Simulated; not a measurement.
# Te10Hf2, RPBE: a self-consistent calculation at fixed positions

Program: an electronic-structure code (development build), plane waves with its own PAW datasets. The cell is strained, with displaced atoms. It was generated, and needn't be a real material.

## Input

Lengths are in Å, energies in eV and positions fractional. Keys for the starting density, mixing and convergence are left out.

```yaml
crystal:
  lattice:
    - [3.992869, 0.011846, 0.033586]
    - [1.974837, -7.174283, 0.008498]
    - [-0.116028, -0.015717, -13.983416]
  atoms:
    - { symbol: Te, position: [0.687979, 0.664998, 0.749324] }
    - { symbol: Te, position: [0.315131, 0.309518, 0.247533] }
    - { symbol: Te, position: [0.211881, 0.596636, 0.562523] }
    - { symbol: Te, position: [0.793209, 0.408568, 0.080031] }
    - { symbol: Te, position: [0.822527, 0.406964, 0.428831] }
    - { symbol: Te, position: [0.213591, 0.577351, 0.93098] }
    - { symbol: Hf, position: [0.322669, 0.363206, 0.739475] }
    - { symbol: Hf, position: [0.699844, 0.603793, 0.25047] }
    - { symbol: Te, position: [0.920626, 0.145643, 0.84842] }
    - { symbol: Te, position: [0.073078, 0.874308, 0.345741] }
    - { symbol: Te, position: [0.105738, 0.860534, 0.151496] }
    - { symbol: Te, position: [0.937673, 0.111294, 0.656726] }
kpoints:
  mp_grid: { grid: [5, 3, 2], shift: [0.5, 0.0, 0.5] }
magnetization:
  spin_polarized: false
scf:
  occupations: { method: fermi_dirac }
  lower_state_search: "off"
hamiltonian:
  pseudopotentials: { kind: paw }
  xc: rpbe
basis:
  ecutwfc: 420
```

## Result

- Free energy: -101360.3559 eV per cell, -8446.6963 eV per atom (its zero depends on the PAW datasets)
- Energy extrapolated to zero smearing: -101360.3218 eV per cell
- Valence electrons: 212
- k-points at the start of the run: 15
- Spin: not polarised

Electrons near each atom are the smooth valence density's integral over a sphere (radii in Å: Te 1.40, Hf 1.40). The spheres may overlap, only waves up to 11 Å⁻¹ are summed, and the values aren't ionic charges.

| Atom | Electrons |
|---|---|
| Te 1 | 14.08 |
| Te 2 | 14.12 |
| Te 3 | 13.99 |
| Te 4 | 14.05 |
| Te 5 | 14.03 |
| Te 6 | 13.97 |
| Hf 7 | 23.89 |
| Hf 8 | 23.94 |
| Te 9 | 14.14 |
| Te 10 | 14.09 |
| Te 11 | 14.10 |
| Te 12 | 14.15 |

Long-wave Fourier components of the smooth valence density, as its integral over the cell times exp(-iG·r), in electrons:

| h k l | d, Å | Re | Im |
|---|---|---|---|
| 0 0 1 | 13.982 | -1.59 | -1.64 |
| 0 1 0 | 7.180 | -56.5 | -4.78 |
| 0 0 2 | 6.991 | -60.0 | -3.51 |
| 0 1 1 | 6.393 | 26.8 | 1.81 |
| 0 1 -1 | 6.381 | -28.2 | -3.96 |
| 0 1 2 | 5.014 | 3.79 | 5.52 |
| 0 1 -2 | 5.003 | 2.83 | 4.42 |
| 0 0 3 | 4.661 | 0.97 | -1.24 |
| 0 1 3 | 3.913 | -19.2 | -2.70 |
| 0 1 -3 | 3.905 | 24.3 | 0.04 |
| 1 0 0 | 3.852 | 28.7 | -2.00 |
| 1 1 0 | 3.841 | 25.1 | -4.00 |
| 1 0 -1 | 3.730 | -18.4 | 3.64 |
| 1 1 -1 | 3.718 | 28.1 | -1.64 |

This state isn't known to be the ground state.
